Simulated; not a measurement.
# Te4Se2La2, RPBE: a self-consistent calculation at fixed positions

Program: an electronic-structure code (development build), plane waves with its own PAW datasets. The cell is strained, with displaced atoms. It was generated, and needn't be a real material.

## Input

Lengths are in Å, energies in eV and positions fractional. Keys for the starting density, mixing and convergence are left out.

```yaml
crystal:
  lattice:
    - [4.348946, -0.038217, -0.183312]
    - [2.28747, -12.058833, -0.328651]
    - [0.183823, -0.080378, -4.409722]
  atoms:
    - { symbol: Te, position: [0.927582, 0.14359, 0.743075] }
    - { symbol: Te, position: [0.07758, 0.852425, 0.242225] }
    - { symbol: Te, position: [0.591617, 0.864792, 0.751628] }
    - { symbol: Te, position: [0.41417, 0.150159, 0.240659] }
    - { symbol: Se, position: [0.295706, 0.416098, 0.746066] }
    - { symbol: Se, position: [0.700165, 0.596837, 0.23745] }
    - { symbol: La, position: [0.175537, 0.647452, 0.75892] }
    - { symbol: La, position: [0.815187, 0.355385, 0.276181] }
kpoints:
  mp_grid: { grid: [4, 2, 4], shift: [0.5, 0.0, 0.0] }
magnetization:
  spin_polarized: false
scf:
  occupations: { method: cold, width: 0.0446 }
  lower_state_search: "off"
hamiltonian:
  pseudopotentials: { kind: paw }
  xc: rpbe
basis:
  ecutwfc: 420
```

## Result

- Free energy: -51433.7441 eV per cell, -6429.2180 eV per atom (its zero depends on the PAW datasets)
- Energy extrapolated to zero smearing: -51433.7448 eV per cell
- Valence electrons: 118
- k-points at the start of the run: 16
- Spin: not polarised

Electrons near each atom are the smooth valence density's integral over a sphere (radii in Å: Te 1.40, Se 1.40, La 1.40). The spheres may overlap, only waves up to 11 Å⁻¹ are summed, and the values aren't ionic charges.

| Atom | Electrons |
|---|---|
| Te 1 | 14.06 |
| Te 2 | 14.07 |
| Te 3 | 14.05 |
| Te 4 | 14.07 |
| Se 5 | 15.15 |
| Se 6 | 15.13 |
| La 7 | 8.23 |
| La 8 | 8.20 |

Long-wave Fourier components of the smooth valence density, as the integral over the cell of the density times exp(-iG·r), in electrons:

| h k l | d, Å | Re | Im |
|---|---|---|---|
| 0 1 0 | 12.032 | -0.71 | 0.51 |
| 0 2 0 | 6.016 | -5.15 | -0.54 |
| 0 0 1 | 4.396 | 0.90 | 0.13 |
| 1 1 0 | 4.280 | -2.00 | 1.71 |
| 1 0 0 | 4.257 | -1.38 | 0.07 |
| 0 1 1 | 4.179 | 4.83 | 2.79 |
| 0 1 -1 | 4.081 | -4.22 | 1.67 |
| 0 3 0 | 4.011 | -27.3 | 1.42 |
| 1 2 0 | 3.841 | 4.83 | -0.54 |
| 1 -1 0 | 3.790 | 9.65 | 0.40 |
| 0 2 1 | 3.613 | -12.0 | 2.27 |
| 0 2 -1 | 3.489 | 12.2 | -5.78 |
| 1 3 0 | 3.248 | -18.3 | 0.52 |
| 1 1 1 | 3.212 | -15.9 | 0.33 |

This state isn't known to be the ground state.
